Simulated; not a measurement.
# Cl2Na6, r2SCAN: a self-consistent calculation at fixed positions

Program: an electronic-structure code (development build), plane waves with its own PAW datasets. The cell is a known structure type with other elements put in, at an estimated volume, with no exact symmetry. It was generated, and needn't be a real material.

## Input

Lengths are in Å, energies in eV and positions fractional. Keys for the starting density, mixing and convergence are left out.

```yaml
crystal:
  lattice:
    - [5.19654127, 0.04348038, -0.04275877]
    - [-2.56061555, 4.49595061, -0.00542756]
    - [-0.07548383, -0.05464291, 9.04241608]
  atoms:
    - { symbol: Cl, position: [0.303414, 0.629632, 0.234378] }
    - { symbol: Cl, position: [0.724188, 0.371146, 0.751395] }
    - { symbol: Na, position: [0.982937, 0.012955, 0.288577] }
    - { symbol: Na, position: [0.98314, 0.991672, 0.767656] }
    - { symbol: Na, position: [0.285358, 0.686325, 0.598653] }
    - { symbol: Na, position: [0.692432, 0.306517, 0.068812] }
    - { symbol: Na, position: [0.385182, 0.637817, 0.899333] }
    - { symbol: Na, position: [0.716887, 0.379258, 0.397344] }
kpoints:
  mp_grid: { grid: [4, 4, 2], shift: [0.5, 0.0, 0.5] }
magnetization:
  spin_polarized: false
scf:
  occupations: { method: fermi_dirac }
  lower_state_search: "off"
hamiltonian:
  pseudopotentials: { kind: paw }
  xc: r2scan
basis:
  ecutwfc: 500
```

## Result

- Free energy: -11103.1612 eV per cell, -1387.8952 eV per atom (its zero depends on the PAW datasets)
- Energy extrapolated to zero smearing: -11103.1247 eV per cell
- Valence electrons: 68
- k-points at the start of the run: 16
- Spin: not polarised

Electrons near each atom are the smooth valence density's integral over a sphere (radii in Å: Cl 1.28, Na 1.40). The spheres may overlap, only waves up to 11 Å⁻¹ are summed, and the values aren't ionic charges.

| Atom | Electrons |
|---|---|
| Cl 1 | 6.19 |
| Cl 2 | 6.21 |
| Na 3 | 8.25 |
| Na 4 | 8.27 |
| Na 5 | 8.23 |
| Na 6 | 8.22 |
| Na 7 | 8.25 |
| Na 8 | 8.23 |

Long-wave Fourier components of the smooth valence density, as its integral over the cell times exp(-iG·r), in electrons:

| h k l | d, Å | Re | Im |
|---|---|---|---|
| 0 0 1 | 9.041 | 0.44 | 1.52 |
| 1 0 0 | 4.536 | 1.11 | 3.92 |
| 0 0 2 | 4.521 | -12.3 | 5.83 |
| 0 1 0 | 4.517 | -7.78 | 0.26 |
| 1 -1 0 | 4.472 | -6.24 | 2.87 |
| 1 0 -1 | 4.088 | -10.1 | 3.11 |
| 0 1 -1 | 4.060 | 6.12 | -2.67 |
| 1 0 1 | 4.022 | -0.63 | 0.69 |
| 0 1 1 | 4.022 | -7.88 | -2.73 |
| 1 -1 -1 | 4.022 | 5.00 | 2.47 |
| 1 -1 1 | 3.995 | -1.82 | 3.82 |
| 1 0 -2 | 3.235 | -9.80 | -1.00 |
| 0 1 -2 | 3.214 | -13.7 | -2.15 |
| 1 -1 -2 | 3.192 | -14.0 | -13.4 |

This state isn't known to be the ground state.
